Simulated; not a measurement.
# NaF6P, PBE: a self-consistent calculation at fixed positions

Program: an electronic-structure code (development build), plane waves with its own PAW datasets. The cell matches entry 1521416 of the Crystallography Open Database, at 0.975 times its volume per atom.

## Input

Lengths are in Å, energies in eV and positions fractional. Keys for the starting density, mixing and convergence are left out.

```yaml
crystal:
  lattice:
    - [0.0, 3.77543, 3.77543]
    - [3.77543, 0.0, 3.77543]
    - [3.77543, 3.77543, 0.0]
  atoms:
    - { symbol: Na, position: [0.5, 0.5, 0.5], spin: 0.125 }
    - { symbol: F, position: [0.7971, 0.2029, 0.2029], spin: 0.125 }
    - { symbol: F, position: [0.2029, 0.7971, 0.2029], spin: 0.125 }
    - { symbol: F, position: [0.2029, 0.7971, 0.7971], spin: 0.125 }
    - { symbol: F, position: [0.7971, 0.2029, 0.7971], spin: 0.125 }
    - { symbol: F, position: [0.2029, 0.2029, 0.7971], spin: 0.125 }
    - { symbol: F, position: [0.7971, 0.7971, 0.2029], spin: 0.125 }
    - { symbol: P, position: [0.0, 0.0, 0.0], spin: 0.125 }
kpoints:
  mp_grid: { grid: [4, 4, 4], shift: [0.0, 0.0, 0.0] }
magnetization:
  spin_polarized: true
scf:
  occupations: { method: fermi_dirac, width: 0.024 }
hamiltonian:
  pseudopotentials: { kind: paw }
  xc: pbe
basis:
  ecutwfc: 420
total_charge: -1.0
```

## Result

- Free energy: -7087.8967 eV per cell, -885.9871 eV per atom (its zero depends on the PAW datasets)
- Energy extrapolated to zero smearing: -7087.8936 eV per cell
- Valence electrons: 57
- k-points at the start of the run: 8
- Spin: collinear, with every site's spin moment under 0.01 μB

Electrons near each atom are the smooth valence density's integral over a sphere (radii in Å: Na 1.40, F 0.96, P 1.39). The spheres may overlap, only waves up to 11 Å⁻¹ are summed, and the values aren't ionic charges.

| Atom | Electrons |
|---|---|
| Na 1 | 8.50 |
| F 2 | 6.95 |
| F 3 | 6.95 |
| F 4 | 6.95 |
| F 5 | 6.95 |
| F 6 | 6.95 |
| F 7 | 6.95 |
| P 8 | 14.06 |

Long-wave Fourier components of the smooth valence density, as its integral over the cell times exp(-iG·r), in electrons:

| h k l | d, Å | Re | Im |
|---|---|---|---|
| 0 0 1 | 4.359 | 6.07 | 0.00 |
| 0 1 0 | 4.359 | 6.07 | 0.00 |
| 1 0 0 | 4.359 | 6.07 | 0.00 |
| 1 1 1 | 4.359 | 6.07 | 0.00 |
| 0 1 1 | 3.775 | 23.3 | 0.00 |
| 1 0 1 | 3.775 | 23.3 | 0.00 |
| 1 1 0 | 3.775 | 23.3 | 0.00 |
| 0 1 -1 | 2.670 | 0.71 | 0.00 |
| 1 0 -1 | 2.670 | 0.71 | 0.00 |
| 1 1 2 | 2.670 | 0.71 | 0.00 |
| 1 2 1 | 2.670 | 0.71 | 0.00 |
| 1 -1 0 | 2.670 | 0.71 | 0.00 |
| 2 1 1 | 2.670 | 0.71 | 0.00 |
| 0 1 2 | 2.277 | -6.89 | 0.00 |

This state isn't known to be the ground state.
